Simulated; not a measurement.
# SF2, PBE: a self-consistent calculation at fixed positions

Program: an electronic-structure code (development build), plane waves with its own PAW datasets. The system is an isolated atom, molecule or cluster in a periodic box.

## Input

Lengths are in Å, energies in eV and positions fractional. Keys for the starting density, mixing and convergence are left out.

```yaml
crystal:
  lattice:
    - [8.873326, 0.0, 0.0]
    - [0.0, 8.267055, 0.0]
    - [0.0, 0.0, 10.274381]
  atoms:
    - { symbol: S, position: [0.503871159, 0.498229893, 0.499702418] }
    - { symbol: F, position: [0.566670743, 0.465107836, 0.625761223] }
    - { symbol: F, position: [0.433329257, 0.534892164, 0.374238777] }
kpoints:
  mp_grid: { grid: [1, 1, 1], shift: [0.0, 0.0, 0.0] }
magnetization:
  spin_polarized: false
scf:
  occupations: { method: gaussian, width: 0.0142 }
  lower_state_search: "off"
hamiltonian:
  pseudopotentials: { kind: paw }
  xc: pbe
basis:
  ecutwfc: 420
```

## Result

- Free energy: -2512.6225 eV per cell, -837.5408 eV per atom (its zero depends on the PAW datasets)
- Energy extrapolated to zero smearing: -2512.6145 eV per cell
- Valence electrons: 20
- k-points at the start of the run: 1
- Spin: not polarised

Electrons near each atom are the smooth valence density's integral over a sphere (radii in Å: S 1.32, F 0.96). The spheres may overlap, only waves up to 11 Å⁻¹ are summed, and the values aren't ionic charges.

| Atom | Electrons |
|---|---|
| S 1 | 8.23 |
| F 2 | 6.92 |
| F 3 | 6.89 |

Long-wave Fourier components of the smooth valence density, as its integral over the cell times exp(-iG·r), in electrons:

| h k l | d, Å | Re | Im |
|---|---|---|---|
| 0 0 1 | 10.274 | -15.1 | -0.03 |
| 1 0 0 | 8.873 | -17.8 | 0.12 |
| 0 1 0 | 8.267 | -18.5 | -0.05 |
| 1 0 1 | 6.715 | 9.62 | -0.09 |
| 1 0 -1 | 6.715 | 17.3 | -0.14 |
| 0 1 1 | 6.441 | 16.0 | 0.08 |
| 0 1 -1 | 6.441 | 11.9 | 0.03 |
| 1 1 0 | 6.049 | 17.6 | -0.06 |
| 1 -1 0 | 6.049 | 15.3 | -0.16 |
| 1 1 1 | 5.213 | -11.4 | 0.04 |
| 1 1 -1 | 5.213 | -15.0 | 0.08 |
| 1 -1 1 | 5.213 | -6.19 | 0.14 |
| 1 -1 -1 | 5.213 | -17.0 | 0.17 |
| 0 0 2 | 5.137 | 4.22 | 0.04 |

This state isn't known to be the ground state.
